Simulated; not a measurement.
# As, PBE: a self-consistent calculation at fixed positions

Program: an electronic-structure code (development build), plane waves with its own PAW datasets. The system is an isolated atom, molecule or cluster in a periodic box.

## Input

Lengths are in Å, energies in eV and positions fractional. Keys for the starting density, mixing and convergence are left out.

```yaml
crystal:
  lattice:
    - [11.353471, 0.0, 0.0]
    - [0.0, 10.414985, 0.0]
    - [0.0, 0.0, 8.955925]
  atoms:
    - { symbol: As, position: [0.87945, 0.807486, 0.343727] }
kpoints:
  mp_grid: { grid: [1, 1, 1], shift: [0.0, 0.0, 0.0] }
magnetization:
  spin_polarized: false
scf:
  occupations: { method: gaussian, width: 0.0201 }
  lower_state_search: "off"
hamiltonian:
  pseudopotentials: { kind: paw }
  xc: pbe
basis:
  ecutwfc: 420
```

## Result

- Free energy: -4851.4997 eV per cell, -4851.4997 eV per atom (its zero depends on the PAW datasets)
- Energy extrapolated to zero smearing: -4851.4827 eV per cell
- Valence electrons: 15
- k-points at the start of the run: 1
- Spin: not polarised

Electrons near each atom are the smooth valence density's integral over a sphere (radii in Å: As 1.40). The spheres may overlap, only waves up to 11 Å⁻¹ are summed, and the values aren't ionic charges.

| Atom | Electrons |
|---|---|
| As 1 | 13.43 |

Long-wave Fourier components of the smooth valence density, as its integral over the cell times exp(-iG·r), in electrons:

| h k l | d, Å | Re | Im |
|---|---|---|---|
| 1 0 0 | 11.354 | 10.5 | 9.93 |
| 0 1 0 | 10.415 | 5.07 | 13.4 |
| 0 0 1 | 8.956 | -7.85 | -11.8 |
| 1 1 0 | 7.675 | -5.35 | 12.8 |
| 1 -1 0 | 7.675 | 12.5 | -6.06 |
| 1 0 1 | 7.032 | 2.29 | -13.5 |
| 1 0 -1 | 7.032 | -13.3 | 3.04 |
| 0 1 1 | 6.791 | 7.90 | -11.0 |
| 0 1 -1 | 6.791 | -13.2 | -3.07 |
| 1 1 1 | 5.828 | 12.9 | -2.52 |
| 1 1 -1 | 5.828 | -7.27 | -11.0 |
| 1 -1 1 | 5.828 | -11.3 | -6.64 |
| 1 -1 -1 | 5.828 | -1.79 | 13.0 |
| 2 0 0 | 5.677 | 0.73 | 13.0 |

This state isn't known to be the ground state.
